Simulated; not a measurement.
# WK2Cl6, BLYP: a self-consistent calculation at fixed positions

Program: an electronic-structure code (development build), plane waves with its own PAW datasets. The cell is a known structure type with other elements put in, at an estimated volume. It was generated, and needn't be a real material.

## Input

Lengths are in Å, energies in eV and positions fractional. Keys for the starting density, mixing and convergence are left out.

```yaml
crystal:
  lattice:
    - [0.0, 5.065717, 5.065717]
    - [5.065717, 0.0, 5.065717]
    - [5.065717, 5.065717, 0.0]
  atoms:
    - { symbol: W, position: [0.0, 0.0, 0.0] }
    - { symbol: K, position: [0.25, 0.25, 0.25] }
    - { symbol: K, position: [0.75, 0.75, 0.75] }
    - { symbol: Cl, position: [0.2312, 0.7688, 0.7688] }
    - { symbol: Cl, position: [0.7688, 0.2312, 0.7688] }
    - { symbol: Cl, position: [0.7688, 0.2312, 0.2312] }
    - { symbol: Cl, position: [0.2312, 0.7688, 0.2312] }
    - { symbol: Cl, position: [0.7688, 0.7688, 0.2312] }
    - { symbol: Cl, position: [0.2312, 0.2312, 0.7688] }
kpoints:
  mp_grid: { grid: [3, 3, 3], shift: [0.0, 0.0, 0.0] }
magnetization:
  spin_polarized: false
scf:
  occupations: { method: fermi_dirac }
  lower_state_search: "off"
hamiltonian:
  pseudopotentials: { kind: paw }
  xc: blyp
basis:
  ecutwfc: 420
```

## Result

- Free energy: -20015.8783 eV per cell, -2223.9865 eV per atom (its zero depends on the PAW datasets)
- Energy extrapolated to zero smearing: -20015.7288 eV per cell
- Valence electrons: 74
- k-points at the start of the run: 4
- Spin: not polarised

Electrons near each atom are the smooth valence density's integral over a sphere (radii in Å: W 1.40, K 1.40, Cl 1.28). The spheres may overlap, only waves up to 11 Å⁻¹ are summed, and the values aren't ionic charges.

| Atom | Electrons |
|---|---|
| W 1 | 12.56 |
| K 2 | 7.77 |
| K 3 | 7.77 |
| Cl 4 | 6.28 |
| Cl 5 | 6.28 |
| Cl 6 | 6.28 |
| Cl 7 | 6.28 |
| Cl 8 | 6.28 |
| Cl 9 | 6.28 |

Long-wave Fourier components of the smooth valence density, as its integral over the cell times exp(-iG·r), in electrons:

| h k l | d, Å | Re | Im |
|---|---|---|---|
| 0 0 1 | 5.849 | 15.5 | 0.00 |
| 0 1 0 | 5.849 | 15.5 | 0.00 |
| 1 0 0 | 5.849 | 15.5 | 0.00 |
| 1 1 1 | 5.849 | 15.5 | 0.00 |
| 0 1 1 | 5.066 | 8.26 | 0.00 |
| 1 0 1 | 5.066 | 8.26 | 0.00 |
| 1 1 0 | 5.066 | 8.26 | 0.00 |
| 0 1 -1 | 3.582 | 11.9 | 0.00 |
| 1 0 -1 | 3.582 | 11.9 | 0.00 |
| 1 1 2 | 3.582 | 11.9 | 0.00 |
| 1 2 1 | 3.582 | 11.9 | 0.00 |
| 1 -1 0 | 3.582 | 11.9 | 0.00 |
| 2 1 1 | 3.582 | 11.9 | 0.00 |
| 0 1 2 | 3.055 | 6.57 | 0.00 |

This state isn't known to be the ground state.
